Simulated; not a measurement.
# Ag4Dy4Si4, PBE: a self-consistent calculation at fixed positions

Program: an electronic-structure code (development build), plane waves with its own PAW datasets. The cell is a known structure type with other elements put in, then strained and with its atoms displaced. It was generated, and needn't be a real material.

## Input

Lengths are in Å, energies in eV and positions fractional. Keys for the starting density, mixing and convergence are left out.

```yaml
crystal:
  lattice:
    - [6.852303, -0.060632, 0.061282]
    - [-0.037294, 4.436404, 0.07395]
    - [0.066871, 0.13119, 7.639634]
  atoms:
    - { symbol: Ag, position: [0.151015, 0.25897, 0.102637] }
    - { symbol: Ag, position: [0.360377, 0.777189, 0.563139] }
    - { symbol: Ag, position: [0.706222, 0.233543, 0.449257] }
    - { symbol: Ag, position: [0.857652, 0.791683, 0.920587] }
    - { symbol: Dy, position: [0.9909, 0.258668, 0.694895] }
    - { symbol: Dy, position: [0.495412, 0.757611, 0.149967] }
    - { symbol: Dy, position: [0.478571, 0.249964, 0.842855] }
    - { symbol: Dy, position: [0.994738, 0.759562, 0.334141] }
    - { symbol: Si, position: [0.271641, 0.233984, 0.378605] }
    - { symbol: Si, position: [0.238345, 0.726005, 0.855514] }
    - { symbol: Si, position: [0.731915, 0.23089, 0.143237] }
    - { symbol: Si, position: [0.732523, 0.685046, 0.614906] }
kpoints:
  mp_grid: { grid: [3, 4, 3], shift: [0.0, 0.5, 0.5] }
magnetization:
  spin_polarized: false
scf:
  occupations: { method: fermi_dirac }
  lower_state_search: "off"
hamiltonian:
  pseudopotentials: { kind: paw }
  xc: pbe
basis:
  ecutwfc: 420
```

## Result

- Free energy: -75315.7469 eV per cell, -6276.3122 eV per atom (its zero depends on the PAW datasets)
- Energy extrapolated to zero smearing: -75314.2796 eV per cell
- Valence electrons: 172
- k-points at the start of the run: 18
- Spin: not polarised

Electrons near each atom are the smooth valence density's integral over a sphere (radii in Å: Ag 1.40, Dy 1.40, Si 1.40). The spheres may overlap, only waves up to 11 Å⁻¹ are summed, and the values aren't ionic charges.

| Atom | Electrons |
|---|---|
| Ag 1 | 18.28 |
| Ag 2 | 18.29 |
| Ag 3 | 18.39 |
| Ag 4 | 18.22 |
| Dy 5 | 18.05 |
| Dy 6 | 18.04 |
| Dy 7 | 18.04 |
| Dy 8 | 18.00 |
| Si 9 | 3.48 |
| Si 10 | 3.52 |
| Si 11 | 3.49 |
| Si 12 | 3.54 |

Long-wave Fourier components of the smooth valence density, as its integral over the cell times exp(-iG·r), in electrons:

| h k l | d, Å | Re | Im |
|---|---|---|---|
| 0 0 1 | 7.635 | 1.19 | 0.93 |
| 1 0 0 | 6.851 | 4.41 | 1.48 |
| 1 0 1 | 5.146 | -4.79 | -7.01 |
| 1 0 -1 | 5.054 | 0.46 | -2.90 |
| 0 1 0 | 4.434 | 7.48 | -0.84 |
| 0 1 1 | 3.892 | 19.2 | -1.02 |
| 0 0 2 | 3.818 | 4.54 | -0.49 |
| 0 1 -1 | 3.779 | -19.9 | -0.21 |
| 1 -1 0 | 3.753 | -1.83 | 7.25 |
| 1 1 0 | 3.693 | 0.39 | -1.89 |
| 2 0 0 | 3.425 | 27.0 | 13.3 |
| 1 -1 -1 | 3.393 | 37.4 | 2.43 |
| 1 1 1 | 3.375 | -35.3 | 7.87 |
| 1 0 2 | 3.361 | -37.4 | 13.6 |

This state isn't known to be the ground state.
